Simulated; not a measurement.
# Cs2Au2Cl6, a composed functional: a self-consistent calculation at fixed positions

Program: an electronic-structure code (development build), plane waves with its own PAW datasets. The cell is strained, with displaced atoms. It was generated, and needn't be a real material.

## Input

Lengths are in Å, energies in eV and positions fractional. Keys for the starting density, mixing and convergence are left out.

```yaml
crystal:
  lattice:
    - [-0.018539, 5.225434, 5.246955]
    - [5.202427, -0.002502, 5.230918]
    - [5.198671, 5.20564, 0.001254]
  atoms:
    - { symbol: Cs, position: [0.226499, 0.228289, 0.292308] }
    - { symbol: Cs, position: [0.724955, 0.791386, 0.726518] }
    - { symbol: Au, position: [0.968214, 0.001792, 0.026119] }
    - { symbol: Au, position: [0.502018, 0.512327, 0.500993] }
    - { symbol: Cl, position: [0.805211, 0.253887, 0.219438] }
    - { symbol: Cl, position: [0.223489, 0.785648, 0.765524] }
    - { symbol: Cl, position: [0.210933, 0.771184, 0.242086] }
    - { symbol: Cl, position: [0.751468, 0.290758, 0.750135] }
    - { symbol: Cl, position: [0.283699, 0.187602, 0.718279] }
    - { symbol: Cl, position: [0.807029, 0.718971, 0.280258] }
kpoints:
  mp_grid: { grid: [3, 3, 3], shift: [0.0, 0.0, 0.5] }
magnetization:
  spin_polarized: false
scf:
  occupations: { method: fermi_dirac }
  lower_state_search: "off"
hamiltonian:
  pseudopotentials: { kind: paw }
  xc: { exchange: { rpbe: 0.22, slater: 0.78 }, correlation: lyp }
basis:
  ecutwfc: 420
```

## Result

- Free energy: -42913.8999 eV per cell, -4291.3900 eV per atom (its zero depends on the PAW datasets)
- Energy extrapolated to zero smearing: -42913.8516 eV per cell
- Valence electrons: 98
- k-points at the start of the run: 14
- Spin: not polarised

Electrons near each atom are the smooth valence density's integral over a sphere (radii in Å: Cs 1.40, Au 1.40, Cl 1.28). The spheres may overlap, only waves up to 11 Å⁻¹ are summed, and the values aren't ionic charges.

| Atom | Electrons |
|---|---|
| Cs 1 | 6.67 |
| Cs 2 | 6.67 |
| Au 3 | 17.85 |
| Au 4 | 17.52 |
| Cl 5 | 6.17 |
| Cl 6 | 6.13 |
| Cl 7 | 6.16 |
| Cl 8 | 6.12 |
| Cl 9 | 6.11 |
| Cl 10 | 6.18 |

Long-wave Fourier components of the smooth valence density, as the integral over the cell of the density times exp(-iG·r), in electrons:

| h k l | d, Å | Re | Im |
|---|---|---|---|
| 1 0 0 | 6.050 | 4.86 | 3.07 |
| 0 1 0 | 6.026 | 4.12 | 1.23 |
| 1 1 1 | 6.022 | 6.80 | 1.90 |
| 0 0 1 | 6.020 | -3.29 | -2.29 |
| 1 1 0 | 5.238 | 30.4 | -2.82 |
| 1 0 1 | 5.217 | 30.5 | -5.85 |
| 0 1 1 | 5.210 | 29.9 | -0.55 |
| 2 1 1 | 3.703 | 27.1 | 2.52 |
| 1 0 -1 | 3.699 | 26.4 | 10.9 |
| 1 -1 0 | 3.694 | 25.5 | -2.37 |
| 0 1 -1 | 3.690 | 26.1 | -1.01 |
| 1 2 1 | 3.689 | 27.3 | -4.36 |
| 1 1 2 | 3.679 | 25.1 | -2.05 |
| 2 1 0 | 3.163 | 1.24 | 5.29 |

This state isn't known to be the ground state.
